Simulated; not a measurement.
# V4Co4Si4, r2SCAN +U: a self-consistent calculation at fixed positions

Program: an electronic-structure code (development build), plane waves with its own PAW datasets. The cell is strained, with displaced atoms. It was generated, and needn't be a real material.

## Input

Lengths are in Å, energies in eV and positions fractional. Keys for the starting density, mixing and convergence are left out.

```yaml
crystal:
  lattice:
    - [6.079853, -0.041398, 0.026431]
    - [-0.025007, 3.635019, -0.046054]
    - [0.030437, -0.087795, 7.121256]
  atoms:
    - { symbol: V, position: [0.026041, 0.237729, 0.831984] }
    - { symbol: V, position: [0.485263, 0.751995, 0.344272] }
    - { symbol: V, position: [0.514578, 0.279793, 0.710215] }
    - { symbol: V, position: [0.970941, 0.795163, 0.180433] }
    - { symbol: Co, position: [0.138392, 0.223117, 0.446673] }
    - { symbol: Co, position: [0.325972, 0.68272, 0.93223] }
    - { symbol: Co, position: [0.608039, 0.232819, 0.049829] }
    - { symbol: Co, position: [0.819511, 0.767691, 0.558177] }
    - { symbol: Si, position: [0.289359, 0.3346, 0.125196] }
    - { symbol: Si, position: [0.214092, 0.763119, 0.644825] }
    - { symbol: Si, position: [0.758011, 0.249809, 0.382326] }
    - { symbol: Si, position: [0.691819, 0.688674, 0.887831] }
kpoints:
  mp_grid: { grid: [3, 5, 3], shift: [0.0, 0.5, 0.5] }
magnetization:
  spin_polarized: false
scf:
  occupations: { method: fermi_dirac }
  lower_state_search: "off"
hamiltonian:
  pseudopotentials: { kind: paw }
  xc: r2scan
  hubbard:
    projectors: all-electron-ortho-atomic
    sites: [{ species: V, l: d, u_eff: 6.49 }]
basis:
  ecutwfc: 500
```

## Result

- Free energy: -34728.7042 eV per cell, -2894.0587 eV per atom (its zero depends on the PAW datasets)
- Energy extrapolated to zero smearing: -34728.6122 eV per cell
- Valence electrons: 136
- k-points at the start of the run: 23
- Spin: not polarised

Electrons near each atom are the smooth valence density's integral over a sphere (radii in Å: V 1.40, Co 1.39, Si 1.40). The spheres may overlap, only waves up to 11 Å⁻¹ are summed, and the values aren't ionic charges.

| Atom | Electrons |
|---|---|
| V 1 | 12.12 |
| V 2 | 12.18 |
| V 3 | 12.38 |
| V 4 | 12.04 |
| Co 5 | 17.02 |
| Co 6 | 17.75 |
| Co 7 | 17.52 |
| Co 8 | 17.14 |
| Si 9 | 4.67 |
| Si 10 | 3.97 |
| Si 11 | 3.97 |
| Si 12 | 4.25 |

Eigenvalues of the Hubbard occupation matrices (for one spin):

- V 1 3d: 0.06 0.10 0.10 0.76 0.85
- V 2 3d: 0.07 0.09 0.12 0.79 0.82
- V 3 3d: 0.08 0.11 0.15 0.74 0.82
- V 4 3d: 0.06 0.07 0.11 0.79 0.84

Long-wave Fourier components of the smooth valence density, as the integral over the cell of the density times exp(-iG·r), in electrons:

| h k l | d, Å | Re | Im |
|---|---|---|---|
| 0 0 1 | 7.119 | 1.42 | 3.56 |
| 1 0 0 | 6.079 | -3.91 | -1.69 |
| 1 0 1 | 4.642 | -14.2 | -6.84 |
| 1 0 -1 | 4.604 | -17.4 | -3.25 |
| 0 1 0 | 3.634 | -0.09 | -1.09 |
| 0 0 2 | 3.560 | 18.7 | 6.74 |
| 0 1 -1 | 3.270 | -15.7 | 1.28 |
| 0 1 1 | 3.204 | 2.99 | -10.6 |
| 1 -1 0 | 3.138 | 12.2 | 4.11 |
| 1 1 0 | 3.101 | 4.52 | 6.90 |
| 1 0 2 | 3.083 | 25.4 | -0.54 |
| 1 0 -2 | 3.061 | -26.7 | 0.35 |
| 2 0 0 | 3.040 | 13.3 | -5.26 |
| 1 -1 1 | 2.899 | -32.7 | -3.19 |

This state isn't known to be the ground state. Spin polarisation was switched off, and a magnetic state may lie much lower.
